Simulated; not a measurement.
# Lu2, PBE: a self-consistent calculation at fixed positions

Program: an electronic-structure code (development build), plane waves with its own PAW datasets. The cell is a known structure type with other elements put in, then strained and with its atoms displaced. It was generated, and needn't be a real material.

## Input

Lengths are in Å, energies in eV and positions fractional. Keys for the starting density, mixing and convergence are left out.

```yaml
crystal:
  lattice:
    - [1.761471, 3.053967, -0.009961]
    - [-1.759558, 3.052862, -0.009785]
    - [-0.000277, -0.017899, 5.52464]
  atoms:
    - { symbol: Lu, position: [0.330069, 0.338884, 0.237446] }
    - { symbol: Lu, position: [0.6986, 0.600267, 0.736278] }
kpoints:
  mp_grid: { grid: [6, 6, 3], shift: [0.0, 0.0, 0.0] }
magnetization:
  spin_polarized: false
scf:
  occupations: { method: tetrahedron }
  lower_state_search: "off"
hamiltonian:
  pseudopotentials: { kind: paw }
  xc: pbe
basis:
  ecutwfc: 420
```

## Result

- Free energy: -29464.8089 eV per cell, -14732.4044 eV per atom (its zero depends on the PAW datasets)
- Valence electrons: 50
- k-points at the start of the run: 56
- Spin: not polarised

Electrons near each atom are the smooth valence density's integral over a sphere (radii in Å: Lu 1.40). The spheres may overlap, only waves up to 11 Å⁻¹ are summed, and the values aren't ionic charges.

| Atom | Electrons |
|---|---|
| Lu 1 | 22.84 |
| Lu 2 | 22.84 |

Long-wave Fourier components of the smooth valence density, as its integral over the cell times exp(-iG·r), in electrons:

| h k l | d, Å | Re | Im |
|---|---|---|---|
| 0 0 1 | 5.525 | -0.16 | -0.01 |
| 1 1 0 | 3.053 | -13.7 | -1.39 |
| 1 0 0 | 3.051 | -13.8 | 1.25 |
| 0 1 0 | 3.050 | -23.1 | -4.47 |
| 0 0 2 | 2.762 | -32.1 | -5.35 |
| 1 1 -1 | 2.680 | -29.2 | -0.54 |
| 1 0 -1 | 2.675 | 28.8 | -5.02 |
| 0 1 -1 | 2.673 | 23.3 | 2.54 |
| 1 0 1 | 2.667 | -29.1 | 0.22 |
| 0 1 1 | 2.666 | -22.3 | -6.27 |
| 1 1 1 | 2.665 | 28.7 | 5.34 |
| 1 1 -2 | 2.055 | 10.5 | -0.67 |
| 1 0 -2 | 2.051 | 9.92 | -2.59 |
| 0 1 -2 | 2.050 | 17.5 | 0.46 |

This state isn't known to be the ground state.
